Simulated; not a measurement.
# CoMn, r2SCAN: a self-consistent calculation at fixed positions

Program: an electronic-structure code (development build), plane waves with its own PAW datasets. The cell is a known structure type with other elements put in, at an estimated volume. It was generated, and needn't be a real material.

## Input

Lengths are in Å, energies in eV and positions fractional. Keys for the starting density, mixing and convergence are left out.

```yaml
crystal:
  lattice:
    - [2.75283463, 0.0, 0.0]
    - [0.0, 2.75283463, 0.0]
    - [0.0, 0.0, 2.75283463]
  atoms:
    - { symbol: Co, position: [0.0, 0.0, 0.0] }
    - { symbol: Mn, position: [0.5, 0.5, 0.5] }
kpoints:
  mp_grid: { grid: [6, 6, 6], shift: [0.0, 0.0, 0.0] }
magnetization:
  spin_polarized: false
scf:
  occupations: { method: methfessel_paxton, width: 0.1886 }
  lower_state_search: "off"
hamiltonian:
  pseudopotentials: { kind: paw }
  xc: r2scan
basis:
  ecutwfc: 500
```

## Result

- Free energy: -9033.9640 eV per cell, -4516.9820 eV per atom (its zero depends on the PAW datasets)
- Energy extrapolated to zero smearing: -9033.9638 eV per cell
- Valence electrons: 32
- k-points at the start of the run: 20
- Spin: not polarised

Electrons near each atom are the smooth valence density's integral over a sphere (radii in Å: Co 1.39, Mn 1.40). The spheres may overlap, only waves up to 11 Å⁻¹ are summed, and the values aren't ionic charges.

| Atom | Electrons |
|---|---|
| Co 1 | 17.33 |
| Mn 2 | 15.11 |

Long-wave Fourier components of the smooth valence density, as its integral over the cell times exp(-iG·r), in electrons:

| h k l | d, Å | Re | Im |
|---|---|---|---|
| 0 0 1 | 2.753 | 2.21 | 0.00 |
| 0 1 0 | 2.753 | 2.21 | 0.00 |
| 1 0 0 | 2.753 | 2.21 | 0.00 |
| 0 1 1 | 1.946 | 16.5 | 0.00 |
| 0 1 -1 | 1.946 | 16.5 | 0.00 |
| 1 0 1 | 1.946 | 16.5 | 0.00 |
| 1 0 -1 | 1.946 | 16.5 | 0.00 |
| 1 1 0 | 1.946 | 16.5 | 0.00 |
| 1 -1 0 | 1.946 | 16.5 | 0.00 |
| 1 1 1 | 1.589 | 1.92 | 0.00 |
| 1 1 -1 | 1.589 | 1.92 | 0.00 |
| 1 -1 1 | 1.589 | 1.92 | 0.00 |
| 1 -1 -1 | 1.589 | 1.92 | 0.00 |
| 0 0 2 | 1.376 | 10.7 | 0.00 |

This state isn't known to be the ground state.
